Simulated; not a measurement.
# Cs2Ni2Cl6, PBE: a self-consistent calculation at fixed positions

Program: an electronic-structure code (development build), plane waves with its own PAW datasets. The cell matches entry 1562945 of the Crystallography Open Database, at 0.993 times its volume per atom.

## Input

Lengths are in Å, energies in eV and positions fractional. Keys for the starting density, mixing and convergence are left out.

```yaml
crystal:
  lattice:
    - [3.55042, 6.149505, 0.0]
    - [-3.55042, 6.149505, 0.0]
    - [0.0, 0.0, 5.893841]
  atoms:
    - { symbol: Cs, position: [0.3333, 0.3334, 0.75] }
    - { symbol: Cs, position: [0.6666, 0.6667, 0.25] }
    - { symbol: Ni, position: [0.0, 0.0, 0.0] }
    - { symbol: Ni, position: [0.0, 0.0, 0.5] }
    - { symbol: Cl, position: [0.15432, 0.15432, 0.25] }
    - { symbol: Cl, position: [0.84568, 0.30864, 0.75] }
    - { symbol: Cl, position: [0.69136, 0.15432, 0.25] }
    - { symbol: Cl, position: [0.84568, 0.84568, 0.75] }
    - { symbol: Cl, position: [0.15432, 0.69136, 0.25] }
    - { symbol: Cl, position: [0.30864, 0.84568, 0.75] }
kpoints:
  mp_grid: { grid: [3, 3, 3], shift: [0.0, 0.0, 0.0] }
magnetization:
  spin_polarized: false
scf:
  occupations: { method: fermi_dirac }
  lower_state_search: "off"
hamiltonian:
  pseudopotentials: { kind: paw }
  xc: pbe
basis:
  ecutwfc: 420
```

## Result

- Free energy: -29508.9499 eV per cell, -2950.8950 eV per atom (its zero depends on the PAW datasets)
- Energy extrapolated to zero smearing: -29508.7448 eV per cell
- Valence electrons: 96
- k-points at the start of the run: 8
- Spin: not polarised

Electrons near each atom are the smooth valence density's integral over a sphere (radii in Å: Cs 1.40, Ni 1.38, Cl 1.28). The spheres may overlap, only waves up to 11 Å⁻¹ are summed, and the values aren't ionic charges.

| Atom | Electrons |
|---|---|
| Cs 1 | 6.70 |
| Cs 2 | 6.70 |
| Ni 3 | 17.45 |
| Ni 4 | 17.45 |
| Cl 5 | 6.23 |
| Cl 6 | 6.23 |
| Cl 7 | 6.23 |
| Cl 8 | 6.23 |
| Cl 9 | 6.23 |
| Cl 10 | 6.23 |

Long-wave Fourier components of the smooth valence density, as its integral over the cell times exp(-iG·r), in electrons:

| h k l | d, Å | Re | Im |
|---|---|---|---|
| 0 1 0 | 6.149 | 35.7 | 0.00 |
| 1 0 0 | 6.149 | 35.7 | 0.00 |
| 1 1 0 | 6.149 | 35.7 | 0.00 |
| 0 1 1 | 4.255 | 1.52 | 0.00 |
| 0 1 -1 | 4.255 | -1.52 | 0.00 |
| 1 0 1 | 4.255 | 1.52 | 0.00 |
| 1 0 -1 | 4.255 | -1.52 | 0.00 |
| 1 1 1 | 4.255 | -1.52 | 0.00 |
| 1 1 -1 | 4.255 | 1.52 | 0.00 |
| 1 -1 0 | 3.550 | 28.7 | 0.01 |
| 1 2 0 | 3.550 | 28.7 | 0.00 |
| 2 1 0 | 3.550 | 28.7 | 0.00 |
| 0 2 0 | 3.075 | 13.6 | 0.00 |
| 2 0 0 | 3.075 | 13.6 | 0.00 |

This state isn't known to be the ground state.
